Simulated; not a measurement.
# Ge8Ca4Be8, r2SCAN: a self-consistent calculation at fixed positions

Program: an electronic-structure code (development build), plane waves with its own PAW datasets. The cell is strained, with displaced atoms. It was generated, and needn't be a real material.

## Input

Lengths are in Å, energies in eV and positions fractional. Keys for the starting density, mixing and convergence are left out.

```yaml
crystal:
  lattice:
    - [8.404029, 0.215455, 0.206915]
    - [0.107727, 3.88507, 0.060111]
    - [4.457312, 0.256062, 10.043213]
  atoms:
    - { symbol: Ge, position: [0.446475, 0.235842, 0.381807] }
    - { symbol: Ge, position: [0.93078, 0.269998, 0.36841] }
    - { symbol: Ge, position: [0.074947, 0.740915, 0.616054] }
    - { symbol: Ge, position: [0.532161, 0.807766, 0.663331] }
    - { symbol: Ca, position: [0.251223, 0.266793, 0.74152] }
    - { symbol: Ca, position: [0.728124, 0.231564, 0.759093] }
    - { symbol: Ca, position: [0.249616, 0.779041, 0.260539] }
    - { symbol: Ca, position: [0.723734, 0.767608, 0.269431] }
    - { symbol: Be, position: [0.074418, 0.194841, 0.100181] }
    - { symbol: Be, position: [0.596582, 0.315581, 0.089632] }
    - { symbol: Be, position: [0.433431, 0.752928, 0.897732] }
    - { symbol: Be, position: [0.929035, 0.816074, 0.901419] }
    - { symbol: Ge, position: [0.371313, 0.254933, 0.002903] }
    - { symbol: Ge, position: [0.899933, 0.259077, 0.005973] }
    - { symbol: Ge, position: [0.082153, 0.734564, 0.006462] }
    - { symbol: Ge, position: [0.653669, 0.775034, 0.000669] }
    - { symbol: Be, position: [0.146134, 0.224843, 0.498838] }
    - { symbol: Be, position: [0.640921, 0.228997, 0.485335] }
    - { symbol: Be, position: [0.340989, 0.691072, 0.513302] }
    - { symbol: Be, position: [0.883063, 0.724007, 0.500506] }
kpoints:
  mp_grid: { grid: [3, 5, 2], shift: [0.5, 0.5, 0.5] }
magnetization:
  spin_polarized: false
scf:
  occupations: { method: fermi_dirac, width: 0.0281 }
  lower_state_search: "off"
hamiltonian:
  pseudopotentials: { kind: paw }
  xc: r2scan
basis:
  ecutwfc: 500
```

## Result

- Free energy: -42457.0493 eV per cell, -2122.8525 eV per atom (its zero depends on the PAW datasets)
- Energy extrapolated to zero smearing: -42457.0455 eV per cell
- Valence electrons: 168
- k-points at the start of the run: 15
- Spin: not polarised

Electrons near each atom are the smooth valence density's integral over a sphere (radii in Å: Ge 1.40, Ca 1.40, Be 1.31). The spheres may overlap, only waves up to 11 Å⁻¹ are summed, and the values aren't ionic charges.

| Atom | Electrons |
|---|---|
| Ge 1 | 13.27 |
| Ge 2 | 13.15 |
| Ge 3 | 13.32 |
| Ge 4 | 13.07 |
| Ca 5 | 8.53 |
| Ca 6 | 8.49 |
| Ca 7 | 8.44 |
| Ca 8 | 8.53 |
| Be 9 | 2.33 |
| Be 10 | 2.24 |
| Be 11 | 2.08 |
| Be 12 | 2.53 |
| Ge 13 | 13.20 |
| Ge 14 | 13.48 |
| Ge 15 | 13.46 |
| Ge 16 | 13.39 |
| Be 17 | 1.94 |
| Be 18 | 1.83 |
| Be 19 | 2.13 |
| Be 20 | 1.74 |

Long-wave Fourier components of the smooth valence density, as its integral over the cell times exp(-iG·r), in electrons:

| h k l | d, Å | Re | Im |
|---|---|---|---|
| 0 0 1 | 9.927 | 14.7 | 0.28 |
| 1 0 1 | 7.866 | 7.31 | 1.85 |
| 1 0 0 | 7.594 | 1.47 | 0.14 |
| 1 0 2 | 5.324 | 4.95 | -2.49 |
| 1 0 -1 | 5.076 | 1.26 | 9.50 |
| 0 0 2 | 4.964 | 20.0 | 2.02 |
| 2 0 1 | 4.194 | 5.54 | 1.50 |
| 2 0 2 | 3.933 | -2.95 | 3.91 |
| 0 1 0 | 3.880 | 4.79 | -0.83 |
| 2 0 0 | 3.797 | 12.3 | -0.43 |
| 1 0 3 | 3.659 | 4.66 | 9.61 |
| 0 1 1 | 3.649 | -8.87 | 2.25 |
| 0 1 -1 | 3.579 | 6.42 | -1.05 |
| 1 1 1 | 3.566 | -8.15 | -1.50 |

This state isn't known to be the ground state.
